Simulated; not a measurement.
# Cu2S2Fe2O2, PBE +U: a self-consistent calculation at fixed positions

Program: an electronic-structure code (development build), plane waves with its own PAW datasets. The cell matches entry 7129253 of the Crystallography Open Database, at 0.969 times its volume per atom.

## Input

Lengths are in Å, energies in eV and positions fractional. Keys for the starting density, mixing and convergence are left out.

```yaml
crystal:
  lattice:
    - [3.78143279, 0.0, 0.0]
    - [0.0, 3.78143279, 0.0]
    - [0.0, 0.0, 8.55346464]
  atoms:
    - { symbol: Cu, position: [0.75, 0.25, 0.5] }
    - { symbol: Cu, position: [0.25, 0.75, 0.5] }
    - { symbol: S, position: [0.25, 0.25, 0.3442] }
    - { symbol: S, position: [0.75, 0.75, 0.6558] }
    - { symbol: Fe, position: [0.25, 0.75, 0.0] }
    - { symbol: Fe, position: [0.75, 0.25, 0.0] }
    - { symbol: O, position: [0.25, 0.25, 0.9256] }
    - { symbol: O, position: [0.75, 0.75, 0.0744] }
kpoints:
  mp_grid: { grid: [5, 5, 2], shift: [0.5, 0.5, 0.0] }
magnetization:
  spin_polarized: true
scf:
  occupations: { method: fermi_dirac }
hamiltonian:
  pseudopotentials: { kind: paw }
  xc: pbe
  hubbard:
    projectors: all-electron-ortho-atomic
    sites:
      - { species: Cu, l: d, u_eff: 1.2 }
      - { species: Fe, l: d, u_eff: 2.67 }
basis:
  ecutwfc: 420
```

## Result

- Free energy: -25146.1287 eV per cell, -3143.2661 eV per atom (its zero depends on the PAW datasets)
- Energy extrapolated to zero smearing: -25146.0553 eV per cell
- Valence electrons: 94
- k-points at the start of the run: 26 (the crystal's symmetry wasn't imposed)
- Spin: collinear
- Total spin moment of the cell: about 0.0 μB

Electrons near each atom are the smooth valence density's integral over a sphere (radii in Å: Cu 1.40, S 1.32, Fe 1.40, O 0.95). The spheres may overlap, only waves up to 11 Å⁻¹ are summed, and the values aren't ionic charges. The spin moments are the program's own, from other spheres that don't overlap.

| Atom | Electrons | Spin moment, μB |
|---|---|---|
| Cu 1 | 18.90 | 0.01 |
| Cu 2 | 18.90 | -0.01 |
| S 3 | 5.33 | 0.00 |
| S 4 | 5.34 | 0.00 |
| Fe 5 | 15.75 | -3.28 |
| Fe 6 | 15.75 | 3.28 |
| O 7 | 5.72 | 0.00 |
| O 8 | 5.72 | 0.00 |

Long-wave Fourier components of the smooth valence density, as its integral over the cell times exp(-iG·r), in electrons:

| h k l | d, Å | Re | Im |
|---|---|---|---|
| 0 0 1 | 8.553 | -1.96 | 0.00 |
| 0 0 2 | 4.277 | 62.1 | 0.00 |
| 0 1 1 | 3.458 | -0.88 | 0.00 |
| 0 1 -1 | 3.458 | 0.88 | 0.00 |
| 1 0 1 | 3.458 | -0.88 | 0.00 |
| 1 0 -1 | 3.458 | 0.88 | 0.00 |
| 0 0 3 | 2.851 | -0.52 | 0.00 |
| 0 1 2 | 2.833 | 11.3 | 0.00 |
| 0 1 -2 | 2.833 | -11.3 | 0.00 |
| 1 0 2 | 2.833 | 11.3 | 0.00 |
| 1 0 -2 | 2.833 | -11.3 | 0.00 |
| 1 1 0 | 2.674 | 36.2 | 0.00 |
| 1 -1 0 | 2.674 | -36.2 | 0.00 |
| 1 1 1 | 2.552 | -11.3 | 0.00 |

This state isn't known to be the ground state.
